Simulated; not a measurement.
# Sn4O8Mg2, r2SCAN: a self-consistent calculation at fixed positions

Program: an electronic-structure code (development build), plane waves with its own PAW datasets. The cell is a known structure type with other elements put in, then strained and with its atoms displaced. It was generated, and needn't be a real material.

## Input

Lengths are in Å, energies in eV and positions fractional. Keys for the starting density, mixing and convergence are left out.

```yaml
crystal:
  lattice:
    - [0.013976, 4.546819, 4.532383]
    - [4.538026, -0.002135, 4.548494]
    - [4.527548, 4.552452, 0.008343]
  atoms:
    - { symbol: Sn, position: [0.628755, 0.630613, 0.662201] }
    - { symbol: Sn, position: [0.150604, 0.598757, 0.613774] }
    - { symbol: Sn, position: [0.63774, 0.612451, 0.155598] }
    - { symbol: Sn, position: [0.651905, 0.153717, 0.588466] }
    - { symbol: O, position: [0.38715, 0.344217, 0.342564] }
    - { symbol: O, position: [0.322611, 0.866275, 0.886945] }
    - { symbol: O, position: [0.342132, 0.401744, 0.909289] }
    - { symbol: O, position: [0.831138, 0.36622, 0.900512] }
    - { symbol: O, position: [0.944124, 0.334637, 0.355109] }
    - { symbol: O, position: [0.898217, 0.889174, 0.878436] }
    - { symbol: O, position: [0.36221, 0.939643, 0.321229] }
    - { symbol: O, position: [0.886201, 0.906727, 0.342355] }
    - { symbol: Mg, position: [0.954583, 0.057365, 0.94254] }
    - { symbol: Mg, position: [0.250152, 0.244323, 0.236016] }
kpoints:
  mp_grid: { grid: [4, 4, 4], shift: [0.5, 0.0, 0.5] }
magnetization:
  spin_polarized: false
scf:
  occupations: { method: fermi_dirac }
  lower_state_search: "off"
hamiltonian:
  pseudopotentials: { kind: paw }
  xc: r2scan
basis:
  ecutwfc: 500
```

## Result

- Free energy: -32547.9349 eV per cell, -2324.8525 eV per atom (its zero depends on the PAW datasets)
- Energy extrapolated to zero smearing: -32547.8404 eV per cell
- Valence electrons: 124
- k-points at the start of the run: 32
- Spin: not polarised

Electrons near each atom are the smooth valence density's integral over a sphere (radii in Å: Sn 1.40, O 0.95, Mg 1.40). The spheres may overlap, only waves up to 11 Å⁻¹ are summed, and the values aren't ionic charges.

| Atom | Electrons |
|---|---|
| Sn 1 | 12.22 |
| Sn 2 | 12.03 |
| Sn 3 | 12.04 |
| Sn 4 | 12.11 |
| O 5 | 5.65 |
| O 6 | 5.59 |
| O 7 | 5.69 |
| O 8 | 5.82 |
| O 9 | 5.77 |
| O 10 | 5.75 |
| O 11 | 5.71 |
| O 12 | 5.57 |
| Mg 13 | 11.69 |
| Mg 14 | 12.83 |

Long-wave Fourier components of the smooth valence density, as its integral over the cell times exp(-iG·r), in electrons:

| h k l | d, Å | Re | Im |
|---|---|---|---|
| 0 1 0 | 5.251 | -6.84 | -2.76 |
| 1 1 1 | 5.247 | -3.95 | -0.28 |
| 0 0 1 | 5.234 | -3.31 | 2.82 |
| 1 0 0 | 5.226 | -3.46 | 6.47 |
| 1 0 1 | 4.551 | -2.10 | 4.01 |
| 1 1 0 | 4.536 | 5.80 | -0.77 |
| 0 1 1 | 4.526 | -5.85 | -0.81 |
| 0 1 -1 | 3.216 | 15.4 | 3.01 |
| 1 2 1 | 3.213 | 15.5 | 6.85 |
| 1 1 2 | 3.210 | 15.6 | 18.8 |
| 2 1 1 | 3.210 | 14.7 | 5.66 |
| 1 -1 0 | 3.208 | 14.8 | 4.68 |
| 1 0 -1 | 3.195 | 15.0 | -2.89 |
| 1 -1 1 | 2.744 | 12.8 | -13.7 |

This state isn't known to be the ground state.
